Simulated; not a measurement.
# Cu4Se8Y4, r2SCAN: a self-consistent calculation at fixed positions

Program: an electronic-structure code (development build), plane waves with its own PAW datasets. The cell is a known structure type with other elements put in, then strained and with its atoms displaced. It was generated, and needn't be a real material.

## Input

Lengths are in Å, energies in eV and positions fractional. Keys for the starting density, mixing and convergence are left out.

```yaml
crystal:
  lattice:
    - [13.6134, 0.046985, 0.097359]
    - [0.013904, 3.930883, -0.000734]
    - [0.045526, -0.00116, 6.355367]
  atoms:
    - { symbol: Cu, position: [0.443571, 0.23656, 0.387287] }
    - { symbol: Cu, position: [0.053667, 0.745633, 0.901532] }
    - { symbol: Cu, position: [0.945339, 0.238969, 0.091512] }
    - { symbol: Cu, position: [0.546533, 0.745407, 0.607561] }
    - { symbol: Se, position: [0.455309, 0.260638, 0.78052] }
    - { symbol: Se, position: [0.031453, 0.765404, 0.256921] }
    - { symbol: Se, position: [0.962668, 0.266465, 0.7079] }
    - { symbol: Se, position: [0.528309, 0.707877, 0.246923] }
    - { symbol: "Y", position: [0.143587, 0.238344, 0.480918] }
    - { symbol: "Y", position: [0.376675, 0.738711, 0.987063] }
    - { symbol: "Y", position: [0.637171, 0.253704, 0.011182] }
    - { symbol: "Y", position: [0.864981, 0.743996, 0.517612] }
    - { symbol: Se, position: [0.290598, 0.242184, 0.214668] }
    - { symbol: Se, position: [0.21116, 0.724958, 0.727882] }
    - { symbol: Se, position: [0.792817, 0.256744, 0.279973] }
    - { symbol: Se, position: [0.707339, 0.771318, 0.78132] }
kpoints:
  mp_grid: { grid: [2, 5, 3], shift: [0.0, 0.0, 0.5] }
magnetization:
  spin_polarized: false
scf:
  occupations: { method: fermi_dirac }
  lower_state_search: "off"
hamiltonian:
  pseudopotentials: { kind: paw }
  xc: r2scan
basis:
  ecutwfc: 500
```

## Result

- Free energy: -85809.1026 eV per cell, -5363.0689 eV per atom (its zero depends on the PAW datasets)
- Energy extrapolated to zero smearing: -85809.1025 eV per cell
- Valence electrons: 248
- k-points at the start of the run: 16
- Spin: not polarised

Electrons near each atom are the smooth valence density's integral over a sphere (radii in Å: Cu 1.40, Se 1.40, Y 1.40). The spheres may overlap, only waves up to 11 Å⁻¹ are summed, and the values aren't ionic charges.

| Atom | Electrons |
|---|---|
| Cu 1 | 18.66 |
| Cu 2 | 18.61 |
| Cu 3 | 18.59 |
| Cu 4 | 18.60 |
| Se 5 | 15.42 |
| Se 6 | 15.37 |
| Se 7 | 15.37 |
| Se 8 | 15.45 |
| Y 9 | 8.97 |
| Y 10 | 9.11 |
| Y 11 | 8.97 |
| Y 12 | 9.05 |
| Se 13 | 15.36 |
| Se 14 | 15.28 |
| Se 15 | 15.31 |
| Se 16 | 15.35 |

Long-wave Fourier components of the smooth valence density, as the integral over the cell of the density times exp(-iG·r), in electrons:

| h k l | d, Å | Re | Im |
|---|---|---|---|
| 1 0 0 | 13.612 | -1.06 | -1.91 |
| 2 0 0 | 6.806 | 53.4 | 6.28 |
| 0 0 1 | 6.355 | 2.04 | -0.39 |
| 1 0 1 | 5.790 | 20.0 | -0.61 |
| 1 0 -1 | 5.727 | 20.9 | -0.99 |
| 2 0 1 | 4.678 | 25.9 | -2.49 |
| 2 0 -1 | 4.612 | -25.1 | 0.20 |
| 3 0 0 | 4.537 | -1.64 | -2.96 |
| 0 1 0 | 3.931 | -3.32 | -0.55 |
| 1 1 0 | 3.784 | 2.90 | 0.38 |
| 1 -1 0 | 3.769 | 3.33 | 1.77 |
| 3 0 1 | 3.718 | 48.8 | -2.06 |
| 3 0 -1 | 3.668 | 51.0 | -5.15 |
| 2 1 0 | 3.414 | 55.3 | 4.98 |

This state isn't known to be the ground state.
